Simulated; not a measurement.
# Au2NdIn, revPBE: a self-consistent calculation at fixed positions

Program: an electronic-structure code (development build), plane waves with its own PAW datasets. The cell is a known structure type with other elements put in, then strained and with its atoms displaced. It was generated, and needn't be a real material.

## Input

Lengths are in Å, energies in eV and positions fractional. Keys for the starting density, mixing and convergence are left out.

```yaml
crystal:
  lattice:
    - [0.030731, 3.462057, 3.429914]
    - [3.465423, 0.012856, 3.447788]
    - [3.496828, 3.511336, -0.018548]
  atoms:
    - { symbol: Au, position: [0.261456, 0.24619, 0.233394] }
    - { symbol: Au, position: [0.757378, 0.748266, 0.743405] }
    - { symbol: Nd, position: [0.990547, 0.011115, 0.003845] }
    - { symbol: In, position: [0.490642, 0.517018, 0.49781] }
kpoints:
  mp_grid: { grid: [5, 5, 5], shift: [0.0, 0.0, 0.0] }
magnetization:
  spin_polarized: false
scf:
  occupations: { method: tetrahedron }
  lower_state_search: "off"
hamiltonian:
  pseudopotentials: { kind: paw }
  xc: revpbe
basis:
  ecutwfc: 420
```

## Result

- Free energy: -39261.3241 eV per cell, -9815.3310 eV per atom (its zero depends on the PAW datasets)
- Valence electrons: 65
- k-points at the start of the run: 63
- Spin: not polarised

Electrons near each atom are the smooth valence density's integral over a sphere (radii in Å: Au 1.40, Nd 1.40, In 1.40). The spheres may overlap, only waves up to 11 Å⁻¹ are summed, and the values aren't ionic charges.

| Atom | Electrons |
|---|---|
| Au 1 | 17.93 |
| Au 2 | 17.92 |
| Nd 3 | 11.63 |
| In 4 | 11.49 |

Long-wave Fourier components of the smooth valence density, as the integral over the cell of the density times exp(-iG·r), in electrons:

| h k l | d, Å | Re | Im |
|---|---|---|---|
| 0 0 1 | 4.039 | 0.42 | -0.28 |
| 1 1 1 | 4.010 | -1.22 | -0.01 |
| 0 1 0 | 3.990 | -0.29 | 0.38 |
| 1 0 0 | 3.963 | -0.89 | 0.01 |
| 1 0 1 | 3.480 | -10.1 | 0.53 |
| 0 1 1 | 3.465 | -10.0 | -3.90 |
| 1 1 0 | 3.448 | -10.1 | 0.61 |
| 1 1 2 | 2.478 | 30.1 | 1.58 |
| 0 1 -1 | 2.462 | 29.9 | -2.02 |
| 1 0 -1 | 2.444 | 29.6 | -1.82 |
| 1 2 1 | 2.444 | 29.6 | -0.44 |
| 2 1 1 | 2.437 | 29.6 | -0.26 |
| 1 -1 0 | 2.434 | 29.4 | 0.17 |
| 1 0 2 | 2.112 | -2.28 | -0.47 |

This state isn't known to be the ground state. Spin polarisation was switched off, and a magnetic state may lie much lower.
